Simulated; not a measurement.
# NBi, PBE: a self-consistent calculation at fixed positions

Program: an electronic-structure code (development build), plane waves with its own PAW datasets. The cell is a known structure type with other elements put in, then strained and with its atoms displaced. It was generated, and needn't be a real material.

## Input

Lengths are in Å, energies in eV and positions fractional. Keys for the starting density, mixing and convergence are left out.

```yaml
crystal:
  lattice:
    - [4.178441, -0.055261, -0.068661]
    - [-0.055261, 4.048108, 0.01003]
    - [-0.068661, 0.01003, 4.145225]
  atoms:
    - { symbol: "N", position: [0.978006, 0.941546, 0.013576] }
    - { symbol: Bi, position: [0.567852, 0.460964, 0.476605] }
kpoints:
  mp_grid: { grid: [4, 5, 4], shift: [0.0, 0.0, 0.5] }
magnetization:
  spin_polarized: false
scf:
  occupations: { method: fermi_dirac, width: 0.1271 }
  lower_state_search: "off"
hamiltonian:
  pseudopotentials: { kind: paw }
  xc: pbe
basis:
  ecutwfc: 420
```

## Result

- Free energy: -12774.6147 eV per cell, -6387.3073 eV per atom (its zero depends on the PAW datasets)
- Energy extrapolated to zero smearing: -12774.5520 eV per cell
- Valence electrons: 20
- k-points at the start of the run: 40
- Spin: not polarised

Electrons near each atom are the smooth valence density's integral over a sphere (radii in Å: N 1.02, Bi 1.40). The spheres may overlap, only waves up to 11 Å⁻¹ are summed, and the values aren't ionic charges.

| Atom | Electrons |
|---|---|
| N 1 | 4.14 |
| Bi 2 | 12.41 |

Long-wave Fourier components of the smooth valence density, as its integral over the cell times exp(-iG·r), in electrons:

| h k l | d, Å | Re | Im |
|---|---|---|---|
| 1 0 0 | 4.176 | -5.23 | 4.83 |
| 0 0 1 | 4.144 | -5.97 | -1.85 |
| 0 1 0 | 4.047 | -5.93 | -0.97 |
| 1 0 -1 | 2.991 | 9.67 | -3.48 |
| 1 -1 0 | 2.946 | 9.08 | -5.47 |
| 0 1 1 | 2.901 | 9.95 | 3.75 |
| 1 0 1 | 2.894 | 10.3 | -1.90 |
| 0 1 -1 | 2.889 | 10.2 | 2.10 |
| 1 1 0 | 2.868 | 10.0 | 0.17 |
| 1 -1 -1 | 2.431 | -1.71 | 4.07 |
| 1 1 -1 | 2.380 | -3.59 | 3.21 |
| 1 -1 1 | 2.372 | -2.81 | 2.20 |
| 1 1 1 | 2.337 | -3.61 | 1.13 |
| 2 0 0 | 2.088 | 5.10 | -3.10 |

This state isn't known to be the ground state.
